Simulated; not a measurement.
# K2La2Ti2O8, PBE: a self-consistent calculation at fixed positions

Program: an electronic-structure code (development build), plane waves with its own PAW datasets. The cell is strained, with displaced atoms. It was generated, and needn't be a real material.

## Input

Lengths are in Å, energies in eV and positions fractional. Keys for the starting density, mixing and convergence are left out.

```yaml
crystal:
  lattice:
    - [3.988172, 0.008927, 0.054712]
    - [0.008927, 3.977744, 0.052856]
    - [0.191836, 0.185328, 13.302312]
  atoms:
    - { symbol: K, position: [0.206458, 0.205531, 0.603342] }
    - { symbol: K, position: [0.692295, 0.706989, 0.407383] }
    - { symbol: La, position: [0.244464, 0.241736, 0.905132] }
    - { symbol: La, position: [0.721026, 0.838223, 0.103594] }
    - { symbol: Ti, position: [0.75439, 0.781487, 0.757634] }
    - { symbol: Ti, position: [0.304051, 0.226824, 0.255069] }
    - { symbol: O, position: [0.738392, 0.246546, 0.762709] }
    - { symbol: O, position: [0.258179, 0.75333, 0.766121] }
    - { symbol: O, position: [0.263201, 0.740055, 0.222702] }
    - { symbol: O, position: [0.776466, 0.265136, 0.229493] }
    - { symbol: O, position: [0.238307, 0.241335, 0.385835] }
    - { symbol: O, position: [0.773078, 0.7432, 0.610237] }
    - { symbol: O, position: [0.233784, 0.226941, 0.084421] }
    - { symbol: O, position: [0.732286, 0.720696, 0.921065] }
kpoints:
  mp_grid: { grid: [5, 5, 2], shift: [0.0, 0.5, 0.0] }
magnetization:
  spin_polarized: false
scf:
  occupations: { method: fermi_dirac }
  lower_state_search: "off"
hamiltonian:
  pseudopotentials: { kind: paw }
  xc: pbe
basis:
  ecutwfc: 420
```

## Result

- Free energy: -25134.0231 eV per cell, -1795.2874 eV per atom (its zero depends on the PAW datasets)
- Energy extrapolated to zero smearing: -25134.0216 eV per cell
- Valence electrons: 112
- k-points at the start of the run: 26
- Spin: not polarised

Electrons near each atom are the smooth valence density's integral over a sphere (radii in Å: K 1.40, La 1.40, Ti 1.40, O 0.95). The spheres may overlap, only waves up to 11 Å⁻¹ are summed, and the values aren't ionic charges.

| Atom | Electrons |
|---|---|
| K 1 | 7.90 |
| K 2 | 7.87 |
| La 3 | 8.16 |
| La 4 | 8.25 |
| Ti 5 | 11.75 |
| Ti 6 | 11.98 |
| O 7 | 5.70 |
| O 8 | 5.68 |
| O 9 | 5.70 |
| O 10 | 5.71 |
| O 11 | 5.66 |
| O 12 | 5.56 |
| O 13 | 5.64 |
| O 14 | 5.61 |

Long-wave Fourier components of the smooth valence density, as its integral over the cell times exp(-iG·r), in electrons:

| h k l | d, Å | Re | Im |
|---|---|---|---|
| 0 0 1 | 13.295 | 6.84 | -0.16 |
| 0 0 2 | 6.647 | -24.9 | -0.63 |
| 0 0 3 | 4.432 | -2.27 | -0.44 |
| 1 0 0 | 3.987 | -3.18 | 0.12 |
| 0 1 0 | 3.977 | 5.72 | -0.89 |
| 1 0 1 | 3.849 | -15.8 | 4.62 |
| 0 1 1 | 3.838 | -13.0 | 0.45 |
| 1 0 -1 | 3.790 | 13.8 | -4.59 |
| 0 1 -1 | 3.782 | 17.7 | -0.68 |
| 1 0 2 | 3.462 | 2.25 | -3.76 |
| 0 1 2 | 3.454 | -1.92 | -4.89 |
| 1 0 -2 | 3.378 | 2.29 | 3.91 |
| 0 1 -2 | 3.373 | -1.39 | 6.26 |
| 0 0 4 | 3.324 | 2.29 | 1.26 |

This state isn't known to be the ground state.
